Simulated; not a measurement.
# InTbAu2, r2SCAN: a self-consistent calculation at fixed positions

Program: an electronic-structure code (development build), plane waves with its own PAW datasets. The cell matches entry 1510429 of the Crystallography Open Database, at 0.971 times its volume per atom.

## Input

Lengths are in Å, energies in eV and positions fractional. Keys for the starting density, mixing and convergence are left out.

```yaml
crystal:
  lattice:
    - [0.0, 3.423093, 3.423093]
    - [3.423093, 0.0, 3.423093]
    - [3.423093, 3.423093, 0.0]
  atoms:
    - { symbol: In, position: [0.0, 0.0, 0.0] }
    - { symbol: Tb, position: [0.5, 0.5, 0.5] }
    - { symbol: Au, position: [0.25, 0.25, 0.25] }
    - { symbol: Au, position: [0.75, 0.75, 0.75] }
kpoints:
  mp_grid: { grid: [5, 5, 5], shift: [0.0, 0.0, 0.0] }
magnetization:
  spin_polarized: false
scf:
  occupations: { method: fermi_dirac }
  lower_state_search: standard
hamiltonian:
  pseudopotentials: { kind: paw }
  xc: r2scan
basis:
  ecutwfc: 500
```

## Result

- Free energy: -41893.0190 eV per cell, -10473.2547 eV per atom (its zero depends on the PAW datasets)
- Energy extrapolated to zero smearing: -41892.9266 eV per cell
- Valence electrons: 70
- k-points at the start of the run: 63 (the crystal's symmetry wasn't imposed)
- Spin: not polarised

Electrons near each atom are the smooth valence density's integral over a sphere (radii in Å: In 1.40, Tb 1.40, Au 1.40). The spheres may overlap, only waves up to 11 Å⁻¹ are summed, and the values aren't ionic charges.

| Atom | Electrons |
|---|---|
| In 1 | 11.50 |
| Tb 2 | 16.90 |
| Au 3 | 17.97 |
| Au 4 | 17.97 |

Long-wave Fourier components of the smooth valence density, as its integral over the cell times exp(-iG·r), in electrons:

| h k l | d, Å | Re | Im |
|---|---|---|---|
| 0 0 1 | 3.953 | -4.60 | 0.00 |
| 0 1 0 | 3.953 | -4.60 | 0.00 |
| 1 0 0 | 3.953 | -4.60 | 0.00 |
| 1 1 1 | 3.953 | -4.60 | 0.00 |
| 0 1 1 | 3.423 | -4.99 | 0.00 |
| 1 0 1 | 3.423 | -4.99 | 0.00 |
| 1 1 0 | 3.423 | -4.99 | 0.00 |
| 0 1 -1 | 2.421 | 34.3 | 0.00 |
| 1 0 -1 | 2.421 | 34.3 | 0.00 |
| 1 1 2 | 2.421 | 34.3 | 0.00 |
| 1 -1 0 | 2.421 | 34.3 | 0.00 |
| 1 2 1 | 2.421 | 34.3 | 0.00 |
| 2 1 1 | 2.421 | 34.3 | 0.00 |
| 0 1 2 | 2.064 | -3.04 | 0.00 |

This state isn't known to be the ground state.
